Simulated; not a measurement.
# O4Al2Rb2, HSE06: a self-consistent calculation at fixed positions

Program: an electronic-structure code (development build), plane waves with its own PAW datasets. The cell is strained, with displaced atoms. It was generated, and needn't be a real material.

## Input

Lengths are in Å, energies in eV and positions fractional. Keys for the starting density, mixing and convergence are left out.

```yaml
crystal:
  lattice:
    - [0.061995, 3.969099, 3.98539]
    - [3.980641, -0.066336, 4.113721]
    - [4.057398, 4.174186, -0.143092]
  atoms:
    - { symbol: O, position: [0.109932, 0.156004, 0.121234] }
    - { symbol: O, position: [0.629501, 0.137728, 0.102361] }
    - { symbol: O, position: [0.132202, 0.134973, 0.61961] }
    - { symbol: O, position: [0.103206, 0.643746, 0.132656] }
    - { symbol: Al, position: [0.001594, 0.994737, 0.014473] }
    - { symbol: Al, position: [0.262993, 0.261853, 0.233446] }
    - { symbol: Rb, position: [0.511831, 0.483554, 0.494796] }
    - { symbol: Rb, position: [0.768979, 0.758818, 0.761862] }
kpoints:
  mp_grid: { grid: [2, 2, 2], shift: [0, 0, 0] }
magnetization:
  spin_polarized: false
scf:
  occupations: { method: fermi_dirac }
hamiltonian:
  pseudopotentials: { kind: paw }
  xc: hse06
basis:
  ecutwfc: 420
```

## Result

The hybrid ran on the mesh above. Its free energy and density were then corrected to a 4×4×4 mesh, by adding the change that a PBE run showed between the two meshes.

- Free energy: -9894.1582 eV per cell, -1236.7698 eV per atom (its zero depends on the PAW datasets)
- Valence electrons: 48
- k-points at the start of the run: 8
- Spin: not polarised

Electrons near each atom are the smooth valence density's integral over a sphere (radii in Å: O 0.95, Al 1.40, Rb 1.40). The spheres may overlap, only waves up to 11 Å⁻¹ are summed, and the values aren't ionic charges.

| Atom | Electrons |
|---|---|
| O 1 | 5.85 |
| O 2 | 5.91 |
| O 3 | 5.72 |
| O 4 | 5.86 |
| Al 5 | 4.59 |
| Al 6 | 4.42 |
| Rb 7 | 7.46 |
| Rb 8 | 7.46 |

Long-wave Fourier components of the smooth valence density, as the integral over the cell of the density times exp(-iG·r), in electrons:

| h k l | d, Å | Re | Im |
|---|---|---|---|
| 0 0 1 | 4.860 | 3.93 | -2.98 |
| 0 1 0 | 4.738 | 2.41 | -4.49 |
| 1 1 1 | 4.644 | 1.57 | 2.81 |
| 1 0 0 | 4.548 | 4.49 | -1.74 |
| 1 1 0 | 4.114 | -0.56 | 1.36 |
| 1 0 1 | 4.096 | 0.67 | 0.79 |
| 0 1 1 | 3.986 | 0.46 | 1.38 |
| 0 1 -1 | 3.003 | 8.92 | -0.89 |
| 1 1 2 | 2.907 | 8.39 | -0.06 |
| 1 0 -1 | 2.866 | 8.42 | 1.66 |
| 1 2 1 | 2.860 | 8.31 | 0.51 |
| 2 1 1 | 2.812 | 7.77 | -1.64 |
| 1 -1 0 | 2.809 | 7.98 | -0.98 |
| 1 0 2 | 2.536 | -9.89 | -8.64 |

This state isn't known to be the ground state.
